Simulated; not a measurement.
# Cs2SnAgCl6, a composed functional: a self-consistent calculation at fixed positions

Program: an electronic-structure code (development build), plane waves with its own PAW datasets. The cell is a known structure type with other elements put in, then strained and with its atoms displaced. It was generated, and needn't be a real material.

## Input

Lengths are in Å, energies in eV and positions fractional. Keys for the starting density, mixing and convergence are left out.

```yaml
crystal:
  lattice:
    - [-0.111824, 5.239327, 5.263459]
    - [5.146214, -0.069818, 5.221453]
    - [5.136521, 5.187628, -0.060125]
  atoms:
    - { symbol: Cs, position: [0.251358, 0.25062, 0.256225] }
    - { symbol: Cs, position: [0.756568, 0.748253, 0.746492] }
    - { symbol: Sn, position: [0.007841, 0.989843, 0.996552] }
    - { symbol: Ag, position: [0.502675, 0.49803, 0.49581] }
    - { symbol: Cl, position: [0.753631, 0.244097, 0.249292] }
    - { symbol: Cl, position: [0.227026, 0.758749, 0.24654] }
    - { symbol: Cl, position: [0.241324, 0.770869, 0.740569] }
    - { symbol: Cl, position: [0.745728, 0.245036, 0.765368] }
    - { symbol: Cl, position: [0.249219, 0.228476, 0.759838] }
    - { symbol: Cl, position: [0.752519, 0.773851, 0.247252] }
kpoints:
  mp_grid: { grid: [3, 3, 3], shift: [0.5, 0.0, 0.0] }
magnetization:
  spin_polarized: false
scf:
  occupations: { method: fermi_dirac }
  lower_state_search: "off"
hamiltonian:
  pseudopotentials: { kind: paw }
  xc: { exchange: r2scan, correlation: pbesol }
basis:
  ecutwfc: 500
```

## Result

- Free energy: -31587.2907 eV per cell, -3158.7291 eV per atom (its zero depends on the PAW datasets)
- Energy extrapolated to zero smearing: -31587.2726 eV per cell
- Valence electrons: 93
- k-points at the start of the run: 14
- Spin: not polarised

Electrons near each atom are the smooth valence density's integral over a sphere (radii in Å: Cs 1.40, Sn 1.40, Ag 1.40, Cl 1.28). The spheres may overlap, only waves up to 11 Å⁻¹ are summed, and the values aren't ionic charges.

| Atom | Electrons |
|---|---|
| Cs 1 | 6.68 |
| Cs 2 | 6.68 |
| Sn 3 | 12.17 |
| Ag 4 | 17.89 |
| Cl 5 | 6.27 |
| Cl 6 | 6.29 |
| Cl 7 | 6.29 |
| Cl 8 | 6.26 |
| Cl 9 | 6.27 |
| Cl 10 | 6.28 |

Long-wave Fourier components of the smooth valence density, as its integral over the cell times exp(-iG·r), in electrons:

| h k l | d, Å | Re | Im |
|---|---|---|---|
| 1 0 0 | 6.129 | -3.71 | -0.17 |
| 0 1 0 | 6.064 | -2.09 | 0.39 |
| 0 0 1 | 6.048 | -4.75 | -0.24 |
| 1 1 1 | 5.956 | -2.47 | 0.01 |
| 1 1 0 | 5.272 | 27.0 | 0.97 |
| 1 0 1 | 5.247 | 26.9 | -0.07 |
| 0 1 1 | 5.196 | 26.7 | 0.92 |
| 1 0 -1 | 3.737 | 23.1 | -0.33 |
| 1 -1 0 | 3.736 | 23.3 | -3.16 |
| 0 1 -1 | 3.726 | 23.3 | -0.78 |
| 2 1 1 | 3.712 | 23.3 | -1.10 |
| 1 2 1 | 3.665 | 23.2 | 2.20 |
| 1 1 2 | 3.650 | 22.8 | 0.12 |
| 2 1 0 | 3.194 | -5.66 | 0.12 |

This state isn't known to be the ground state.
